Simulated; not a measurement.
# LiCs2F6Ga, PBE: a self-consistent calculation at fixed positions

Program: an electronic-structure code (development build), plane waves with its own PAW datasets. The cell is strained, with displaced atoms. It was generated, and needn't be a real material.

## Input

Lengths are in Å, energies in eV and positions fractional. Keys for the starting density, mixing and convergence are left out.

```yaml
crystal:
  lattice:
    - [3.105773, 5.614623, -0.035773]
    - [-3.030789, 5.571331, -0.007813]
    - [-0.022756, -0.020481, 5.017795]
  atoms:
    - { symbol: Li, position: [0.030117, 0.994105, 0.497274] }
    - { symbol: Cs, position: [0.304985, 0.362361, 0.249843] }
    - { symbol: Cs, position: [0.705245, 0.625716, 0.708691] }
    - { symbol: F, position: [0.158512, 0.133791, 0.780548] }
    - { symbol: F, position: [0.738299, 0.16846, 0.787229] }
    - { symbol: F, position: [0.141287, 0.69054, 0.761258] }
    - { symbol: F, position: [0.249643, 0.882391, 0.255403] }
    - { symbol: F, position: [0.84959, 0.904542, 0.227494] }
    - { symbol: F, position: [0.872942, 0.271826, 0.246525] }
    - { symbol: Ga, position: [0.994469, 0.003384, 0.970168] }
kpoints:
  mp_grid: { grid: [4, 4, 4], shift: [0.5, 0.0, 0.0] }
magnetization:
  spin_polarized: false
scf:
  occupations: { method: fermi_dirac }
  lower_state_search: "off"
hamiltonian:
  pseudopotentials: { kind: paw }
  xc: pbe
basis:
  ecutwfc: 420
```

## Result

- Free energy: -20189.6568 eV per cell, -2018.9657 eV per atom (its zero depends on the PAW datasets)
- Energy extrapolated to zero smearing: -20189.6568 eV per cell
- Valence electrons: 76
- k-points at the start of the run: 32
- Spin: not polarised

Electrons near each atom are the smooth valence density's integral over a sphere (radii in Å: Li 1.40, Cs 1.40, F 0.96, Ga 1.40). The spheres may overlap, only waves up to 11 Å⁻¹ are summed, and the values aren't ionic charges.

| Atom | Electrons |
|---|---|
| Li 1 | 4.24 |
| Cs 2 | 6.69 |
| Cs 3 | 6.70 |
| F 4 | 6.72 |
| F 5 | 6.84 |
| F 6 | 6.70 |
| F 7 | 6.74 |
| F 8 | 6.74 |
| F 9 | 6.73 |
| Ga 10 | 13.70 |

Long-wave Fourier components of the smooth valence density, as its integral over the cell times exp(-iG·r), in electrons:

| h k l | d, Å | Re | Im |
|---|---|---|---|
| 1 1 0 | 5.592 | 23.2 | -0.75 |
| 1 0 0 | 5.411 | 25.4 | -0.55 |
| 0 1 0 | 5.349 | 19.8 | -3.35 |
| 0 0 1 | 5.018 | 10.9 | 1.39 |
| 1 1 -1 | 3.749 | 7.86 | 2.16 |
| 1 1 1 | 3.720 | 10.4 | 2.55 |
| 1 0 -1 | 3.701 | 10.3 | -0.16 |
| 0 1 1 | 3.667 | 9.42 | -4.82 |
| 1 0 1 | 3.658 | 8.25 | 1.70 |
| 0 1 -1 | 3.652 | 10.8 | -0.21 |
| 2 1 0 | 3.206 | 11.3 | 2.31 |
| 1 2 0 | 3.167 | 9.52 | -2.94 |
| 1 -1 0 | 3.068 | 8.67 | 0.57 |
| 2 2 0 | 2.796 | -4.66 | 1.60 |

This state isn't known to be the ground state.
